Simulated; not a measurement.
# HMg2K6, r2SCAN: a self-consistent calculation at fixed positions

Program: an electronic-structure code (development build), plane waves with its own PAW datasets. The system is an isolated atom, molecule or cluster in a periodic box.

## Input

Lengths are in Å, energies in eV and positions fractional. Keys for the starting density, mixing and convergence are left out.

```yaml
crystal:
  lattice:
    - [13.623672, 0.0, 0.0]
    - [0.0, 17.03534, 0.0]
    - [0.0, 0.0, 14.781953]
  atoms:
    - { symbol: H, position: [0.468863758, 0.452648137, 0.501505203] }
    - { symbol: Mg, position: [0.567406477, 0.368765647, 0.529386637], spin: 0.125 }
    - { symbol: K, position: [0.626952413, 0.560901304, 0.498484379], spin: 0.125 }
    - { symbol: K, position: [0.491517788, 0.428987187, 0.311414301], spin: 0.125 }
    - { symbol: K, position: [0.448247846, 0.480840225, 0.688585699], spin: 0.125 }
    - { symbol: K, position: [0.313673226, 0.339404759, 0.505617529], spin: 0.125 }
    - { symbol: Mg, position: [0.377119107, 0.537804584, 0.476233013], spin: 0.125 }
    - { symbol: K, position: [0.686326774, 0.262411426, 0.368787074], spin: 0.125 }
    - { symbol: K, position: [0.431865209, 0.737588574, 0.452608846], spin: 0.125 }
kpoints:
  mp_grid: { grid: [1, 1, 1], shift: [0.0, 0.0, 0.0] }
magnetization:
  spin_polarized: true
scf:
  occupations: { method: fermi_dirac, width: 0.0702 }
hamiltonian:
  pseudopotentials: { kind: paw }
  xc: r2scan
basis:
  ecutwfc: 500
```

## Result

- Free energy: -13119.1709 eV per cell, -1457.6857 eV per atom (its zero depends on the PAW datasets)
- Energy extrapolated to zero smearing: -13119.1399 eV per cell
- Valence electrons: 75
- k-points at the start of the run: 1
- Spin: collinear
- Total spin moment of the cell: about 0.9 μB

Electrons near each atom are the smooth valence density's integral over a sphere (radii in Å: H 0.66, Mg 1.40, K 1.40). The spheres may overlap, only waves up to 11 Å⁻¹ are summed, and the values aren't ionic charges. The spin moments are the program's own, from other spheres that don't overlap.

| Atom | Electrons | Spin moment, μB |
|---|---|---|
| H 1 | 0.66 | 0.00 |
| Mg 2 | 8.81 | 0.01 |
| K 3 | 7.82 | 0.01 |
| K 4 | 7.82 | 0.00 |
| K 5 | 7.82 | -0.01 |
| K 6 | 7.81 | 0.00 |
| Mg 7 | 8.82 | 0.00 |
| K 8 | 7.80 | 0.03 |
| K 9 | 7.80 | 0.04 |

Long-wave Fourier components of the smooth valence density, as its integral over the cell times exp(-iG·r), in electrons:

| h k l | d, Å | Re | Im |
|---|---|---|---|
| 0 1 0 | 17.035 | -48.1 | -14.1 |
| 0 0 1 | 14.782 | -58.6 | -8.20 |
| 1 0 0 | 13.624 | -54.4 | -3.65 |
| 0 1 1 | 11.165 | 32.4 | 8.64 |
| 0 1 -1 | 11.165 | 40.5 | 8.25 |
| 1 1 0 | 10.640 | 43.3 | 11.4 |
| 1 -1 0 | 10.640 | 30.8 | -0.74 |
| 1 0 1 | 10.018 | 46.4 | 8.33 |
| 1 0 -1 | 10.018 | 36.2 | -0.41 |
| 1 1 1 | 8.635 | -30.7 | -12.3 |
| 1 1 -1 | 8.635 | -30.4 | 0.22 |
| 1 -1 1 | 8.635 | -25.0 | 5.07 |
| 1 -1 -1 | 8.635 | -20.7 | -7.45 |
| 0 2 0 | 8.518 | 7.90 | 15.7 |

This state isn't known to be the ground state.
